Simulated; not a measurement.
# K2S8Ce2Si2, a composed functional: a self-consistent calculation at fixed positions

Program: an electronic-structure code (development build), plane waves with its own PAW datasets. The cell is strained, with displaced atoms. It was generated, and needn't be a real material.

## Input

Lengths are in Å, energies in eV and positions fractional. Keys for the starting density, mixing and convergence are left out.

```yaml
crystal:
  lattice:
    - [6.257966, -0.010296, -0.055269]
    - [-0.010408, 6.453893, -0.073935]
    - [-2.578958, -0.088698, 8.318239]
  atoms:
    - { symbol: K, position: [0.720019, 0.258246, 0.933175] }
    - { symbol: K, position: [0.275431, 0.757491, 0.065047] }
    - { symbol: S, position: [0.997792, 0.009849, 0.270802] }
    - { symbol: S, position: [0.010249, 0.499394, 0.731768] }
    - { symbol: S, position: [0.003179, 0.005032, 0.722976] }
    - { symbol: S, position: [0.997353, 0.495892, 0.269744] }
    - { symbol: Ce, position: [0.779595, 0.255024, 0.457083] }
    - { symbol: Ce, position: [0.243988, 0.740527, 0.549922] }
    - { symbol: Si, position: [0.20359, 0.262498, 0.316731] }
    - { symbol: Si, position: [0.787045, 0.743068, 0.692044] }
    - { symbol: S, position: [0.406319, 0.24933, 0.165309] }
    - { symbol: S, position: [0.587495, 0.75269, 0.835122] }
    - { symbol: S, position: [0.404205, 0.239277, 0.570679] }
    - { symbol: S, position: [0.601979, 0.757273, 0.438561] }
kpoints:
  mp_grid: { grid: [3, 3, 2], shift: [0.5, 0.5, 0.5] }
magnetization:
  spin_polarized: false
scf:
  occupations: { method: fermi_dirac }
  lower_state_search: "off"
hamiltonian:
  pseudopotentials: { kind: paw }
  xc: { exchange: { slater: 0.59, rpw86: 0.41 }, correlation: lyp }
basis:
  ecutwfc: 420
```

## Result

- Free energy: -24210.8310 eV per cell, -1729.3451 eV per atom (its zero depends on the PAW datasets)
- Energy extrapolated to zero smearing: -24210.5018 eV per cell
- Valence electrons: 98
- k-points at the start of the run: 9
- Spin: not polarised

Electrons near each atom are the smooth valence density's integral over a sphere (radii in Å: K 1.40, S 1.32, Ce 1.40, Si 1.40). The spheres may overlap, only waves up to 11 Å⁻¹ are summed, and the values aren't ionic charges.

| Atom | Electrons |
|---|---|
| K 1 | 7.82 |
| K 2 | 7.82 |
| S 3 | 5.53 |
| S 4 | 5.51 |
| S 5 | 5.47 |
| S 6 | 5.61 |
| Ce 7 | 9.31 |
| Ce 8 | 9.32 |
| Si 9 | 4.59 |
| Si 10 | 4.40 |
| S 11 | 5.43 |
| S 12 | 5.52 |
| S 13 | 5.40 |
| S 14 | 5.44 |

Long-wave Fourier components of the smooth valence density, as its integral over the cell times exp(-iG·r), in electrons:

| h k l | d, Å | Re | Im |
|---|---|---|---|
| 0 0 1 | 8.293 | -14.7 | 0.82 |
| 0 1 0 | 6.453 | -0.53 | -0.68 |
| 1 0 0 | 5.961 | 4.29 | -0.45 |
| 1 0 -1 | 5.739 | 3.06 | 0.72 |
| 0 1 -1 | 5.150 | 8.34 | 0.43 |
| 0 1 1 | 5.038 | -7.98 | 0.00 |
| 1 -1 0 | 4.400 | -14.6 | 1.32 |
| 1 1 0 | 4.357 | 13.5 | -1.72 |
| 1 1 -1 | 4.302 | 1.07 | 0.18 |
| 1 -1 -1 | 4.275 | -0.62 | -1.66 |
| 1 0 1 | 4.264 | -9.70 | -0.93 |
| 0 0 2 | 4.147 | 3.51 | -0.81 |
| 1 0 -2 | 4.027 | 4.12 | -0.02 |
| 1 -1 1 | 3.588 | -2.61 | -2.07 |

This state isn't known to be the ground state.
